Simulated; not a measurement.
# LuAs, LDA with spin-orbit coupling: a self-consistent calculation at fixed positions

Program: an electronic-structure code (development build), plane waves with its own PAW datasets. The cell is a known structure type with other elements put in, at an estimated volume. It was generated, and needn't be a real material.

## Input

Lengths are in Å, energies in eV and positions fractional. Keys for the starting density, mixing and convergence are left out.

```yaml
crystal:
  lattice:
    - [0.0, 2.895214, 2.895214]
    - [2.895214, 0.0, 2.895214]
    - [2.895214, 2.895214, 0.0]
  atoms:
    - { symbol: Lu, position: [0.5, 0.5, 0.5] }
    - { symbol: As, position: [0.0, 0.0, 0.0] }
kpoints:
  mp_grid: { grid: [5, 5, 5], shift: [0.0, 0.0, 0.0] }
magnetization:
  noncollinear: true
  spin_orbit: true
scf:
  occupations: { method: fermi_dirac }
hamiltonian:
  pseudopotentials: { kind: paw_fr }
  xc: lda
basis:
  ecutwfc: 420
```

## Result

- Free energy: -19285.9771 eV per cell, -9642.9885 eV per atom (its zero depends on the PAW datasets)
- Energy extrapolated to zero smearing: -19285.9711 eV per cell
- Valence electrons: 40
- k-points at the start of the run: 10
- Spin: spinor wavefunctions, with every site's spin moment under 0.01 μB

Electrons near each atom are the smooth valence density's integral over a sphere (radii in Å: Lu 1.40, As 1.40). The spheres may overlap, only waves up to 11 Å⁻¹ are summed, and the values aren't ionic charges.

| Atom | Electrons |
|---|---|
| Lu 1 | 22.79 |
| As 2 | 14.20 |

Long-wave Fourier components of the smooth valence density, as its integral over the cell times exp(-iG·r), in electrons:

| h k l | d, Å | Re | Im |
|---|---|---|---|
| 0 0 1 | 3.343 | -7.34 | 0.00 |
| 0 1 0 | 3.343 | -7.34 | 0.00 |
| 1 0 0 | 3.343 | -7.34 | 0.00 |
| 1 1 1 | 3.343 | -7.34 | 0.00 |
| 0 1 1 | 2.895 | 26.6 | 0.00 |
| 1 0 1 | 2.895 | 26.6 | 0.00 |
| 1 1 0 | 2.895 | 26.6 | 0.00 |
| 1 2 1 | 2.047 | 20.1 | 0.00 |
| 2 1 1 | 2.047 | 20.1 | 0.00 |
| 0 1 -1 | 2.047 | 20.1 | 0.00 |
| 1 0 -1 | 2.047 | 20.1 | 0.00 |
| 1 1 2 | 2.047 | 20.1 | 0.00 |
| 1 -1 0 | 2.047 | 20.1 | 0.00 |
| 0 1 2 | 1.746 | -4.66 | 0.00 |

This state isn't known to be the ground state.
